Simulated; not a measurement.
# Pa, r2SCAN with spin-orbit coupling: a self-consistent calculation at fixed positions

Program: an electronic-structure code (development build), plane waves with its own PAW datasets. The cell matches entry 2310022 of the Crystallography Open Database, at 1.038 times its volume per atom.

## Input

Lengths are in Å, energies in eV and positions fractional. Keys for the starting density, mixing and convergence are left out.

```yaml
crystal:
  lattice:
    - [-1.98683, 1.98683, 1.639072]
    - [1.98683, -1.98683, 1.639072]
    - [1.98683, 1.98683, -1.639072]
  atoms:
    - { symbol: Pa, position: [0.0, 0.0, 0.0] }
kpoints:
  mp_grid: { grid: [7, 7, 6], shift: [0.0, 0.0, 0.5] }
magnetization:
  noncollinear: true
  spin_orbit: true
scf:
  occupations: { method: fermi_dirac }
hamiltonian:
  pseudopotentials: { kind: paw_fr }
  xc: r2scan
basis:
  ecutwfc: 500
```

## Result

- Free energy: -13627.1361 eV per cell, -13627.1361 eV per atom (its zero depends on the PAW datasets)
- Energy extrapolated to zero smearing: -13627.0951 eV per cell
- Valence electrons: 13
- k-points at the start of the run: 84
- Spin: spinor wavefunctions, with every site's spin moment under 0.01 μB

Electrons near each atom are the smooth valence density's integral over a sphere (radii in Å: Pa 1.40). The spheres may overlap, only waves up to 11 Å⁻¹ are summed, and the values aren't ionic charges.

| Atom | Electrons |
|---|---|
| Pa 1 | 9.89 |

Long-wave Fourier components of the smooth valence density, as its integral over the cell times exp(-iG·r), in electrons:

| h k l | d, Å | Re | Im |
|---|---|---|---|
| 0 0 1 | 2.810 | 4.04 | 0.00 |
| 1 -1 0 | 2.810 | 4.05 | 0.00 |
| 1 0 -1 | 2.529 | 3.17 | 0.00 |
| 0 1 0 | 2.529 | 3.16 | 0.00 |
| 0 1 -1 | 2.529 | 3.17 | 0.00 |
| 1 0 0 | 2.529 | 3.16 | 0.00 |
| 1 -1 -1 | 1.987 | 1.55 | 0.00 |
| 1 -1 1 | 1.987 | 1.55 | 0.00 |
| 1 1 -1 | 1.639 | 0.65 | 0.00 |
| 1 0 -2 | 1.562 | 0.41 | 0.00 |
| 1 -2 0 | 1.562 | 0.41 | 0.00 |
| 2 -1 -1 | 1.562 | 0.41 | 0.00 |
| 0 1 1 | 1.562 | 0.41 | 0.00 |
| 0 1 -2 | 1.562 | 0.41 | 0.00 |

This state isn't known to be the ground state.
